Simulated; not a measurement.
# PrSi2, LDA with spin-orbit coupling: a self-consistent calculation at fixed positions

Program: an electronic-structure code (development build), plane waves with its own PAW datasets. The cell is a known structure type with other elements put in, at an estimated volume. It was generated, and needn't be a real material.

## Input

Lengths are in Å, energies in eV and positions fractional. Keys for the starting density, mixing and convergence are left out.

```yaml
crystal:
  lattice:
    - [1.92013698, 3.3257736, 0.0]
    - [-1.92013698, 3.3257736, 0.0]
    - [0.0, 0.0, 4.47055689]
  atoms:
    - { symbol: Pr, position: [0.0, 0.0, 0.0], spin: 2, spin_axis: [0.0, 0.0, 1.0] }
    - { symbol: Si, position: [0.3333, 0.3334, 0.5] }
    - { symbol: Si, position: [0.6666, 0.6667, 0.5] }
kpoints:
  mp_grid: { grid: [5, 5, 4], shift: [0.0, 0.0, 0.0] }
magnetization:
  noncollinear: true
  spin_orbit: true
scf:
  occupations: { method: fermi_dirac }
hamiltonian:
  pseudopotentials: { kind: paw_fr }
  xc: lda
basis:
  ecutwfc: 420
```

## Result

- Free energy: -7977.5359 eV per cell, -2659.1786 eV per atom (its zero depends on the PAW datasets)
- Energy extrapolated to zero smearing: -7977.4018 eV per cell
- Valence electrons: 21
- k-points at the start of the run: 45
- Spin: spinor wavefunctions
- Total spin moment of the cell: about (0.0, 0.0, 2.0) μB

Electrons near each atom are the smooth valence density's integral over a sphere (radii in Å: Pr 1.40, Si 1.40). The spheres may overlap, only waves up to 11 Å⁻¹ are summed, and the values aren't ionic charges. The spin moments are the program's own, under a smooth weight round each atom that overlaps its neighbours', so an atom can show some of a neighbour's spin and they needn't add up to the total.

| Atom | Electrons | Spin moment (x, y, z), μB |
|---|---|---|
| Pr 1 | 10.53 | 0.00, 0.00, 1.72 |
| Si 2 | 3.89 | 0.00, 0.00, 0.01 |
| Si 3 | 3.89 | 0.00, 0.00, 0.01 |

Long-wave Fourier components of the smooth valence density, as the integral over the cell of the density times exp(-iG·r), in electrons:

| h k l | d, Å | Re | Im |
|---|---|---|---|
| 0 0 1 | 4.471 | 4.04 | 0.00 |
| 1 0 0 | 3.326 | 4.98 | 0.00 |
| 0 1 0 | 3.326 | 4.98 | 0.00 |
| 1 1 0 | 3.326 | 4.98 | 0.00 |
| 0 1 1 | 2.668 | 5.39 | 0.00 |
| 0 1 -1 | 2.668 | 5.39 | 0.00 |
| 1 0 1 | 2.668 | 5.39 | 0.00 |
| 1 0 -1 | 2.668 | 5.39 | 0.00 |
| 1 1 1 | 2.668 | 5.39 | 0.00 |
| 1 1 -1 | 2.668 | 5.39 | 0.00 |
| 0 0 2 | 2.235 | 3.74 | 0.00 |
| 1 -1 0 | 1.920 | 2.06 | 0.00 |
| 2 1 0 | 1.920 | 2.06 | 0.00 |
| 1 2 0 | 1.920 | 2.06 | 0.00 |

This state isn't known to be the ground state. An open f shell has many self-consistent states, and a run often ends in a higher one.
